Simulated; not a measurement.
# Re2Cl4Cu2S2, r2SCAN: a self-consistent calculation at fixed positions

Program: an electronic-structure code (development build), plane waves with its own PAW datasets. The cell is a known structure type with other elements put in, at an estimated volume. It was generated, and needn't be a real material.

## Input

Lengths are in Å, energies in eV and positions fractional. Keys for the starting density, mixing and convergence are left out.

```yaml
crystal:
  lattice:
    - [3.737955, 0.0, 0.0]
    - [1.868977, -6.020848, 0.0]
    - [0.0, 0.0, -8.096547]
  atoms:
    - { symbol: Re, position: [0.2997, 0.4006, 0.75] }
    - { symbol: Re, position: [0.7003, 0.5994, 0.25] }
    - { symbol: Cl, position: [0.35239, 0.29522, 0.43825] }
    - { symbol: Cl, position: [0.64761, 0.70478, 0.93825] }
    - { symbol: Cl, position: [0.64761, 0.70478, 0.56175] }
    - { symbol: Cl, position: [0.35239, 0.29522, 0.06175] }
    - { symbol: Cu, position: [0.0, 0.0, 0.5] }
    - { symbol: Cu, position: [0.0, 0.0, 0.0] }
    - { symbol: S, position: [0.93727, 0.12546, 0.75] }
    - { symbol: S, position: [0.06273, 0.87454, 0.25] }
kpoints:
  mp_grid: { grid: [5, 3, 3], shift: [0.0, 0.5, 0.5] }
magnetization:
  spin_polarized: false
scf:
  occupations: { method: fermi_dirac }
  lower_state_search: "off"
hamiltonian:
  pseudopotentials: { kind: paw }
  xc: r2scan
basis:
  ecutwfc: 500
```

## Result

- Free energy: -41168.7087 eV per cell, -4116.8709 eV per atom (its zero depends on the PAW datasets)
- Energy extrapolated to zero smearing: -41168.5610 eV per cell
- Valence electrons: 108
- k-points at the start of the run: 16
- Spin: not polarised

Electrons near each atom are the smooth valence density's integral over a sphere (radii in Å: Re 1.40, Cl 1.28, Cu 1.40, S 1.32). The spheres may overlap, only waves up to 11 Å⁻¹ are summed, and the values aren't ionic charges.

| Atom | Electrons |
|---|---|
| Re 1 | 13.22 |
| Re 2 | 13.22 |
| Cl 3 | 6.21 |
| Cl 4 | 6.21 |
| Cl 5 | 6.21 |
| Cl 6 | 6.21 |
| Cu 7 | 18.72 |
| Cu 8 | 18.72 |
| S 9 | 5.60 |
| S 10 | 5.60 |

Long-wave Fourier components of the smooth valence density, as its integral over the cell times exp(-iG·r), in electrons:

| h k l | d, Å | Re | Im |
|---|---|---|---|
| 0 1 0 | 6.021 | 15.0 | 0.00 |
| 0 1 1 | 4.831 | 12.1 | 0.00 |
| 0 1 -1 | 4.831 | -12.1 | 0.00 |
| 0 0 2 | 4.048 | 17.4 | 0.00 |
| 1 0 0 | 3.570 | 21.2 | 0.00 |
| 1 1 0 | 3.570 | 21.2 | 0.00 |
| 0 1 2 | 3.360 | 37.6 | 0.00 |
| 0 1 -2 | 3.360 | 37.6 | 0.00 |
| 1 0 1 | 3.267 | 9.92 | 0.00 |
| 1 0 -1 | 3.267 | -9.92 | 0.00 |
| 1 1 1 | 3.267 | -9.92 | 0.00 |
| 1 1 -1 | 3.267 | 9.92 | 0.00 |
| 0 2 0 | 3.010 | 22.3 | 0.00 |
| 0 2 1 | 2.822 | -7.42 | 0.00 |

This state isn't known to be the ground state.
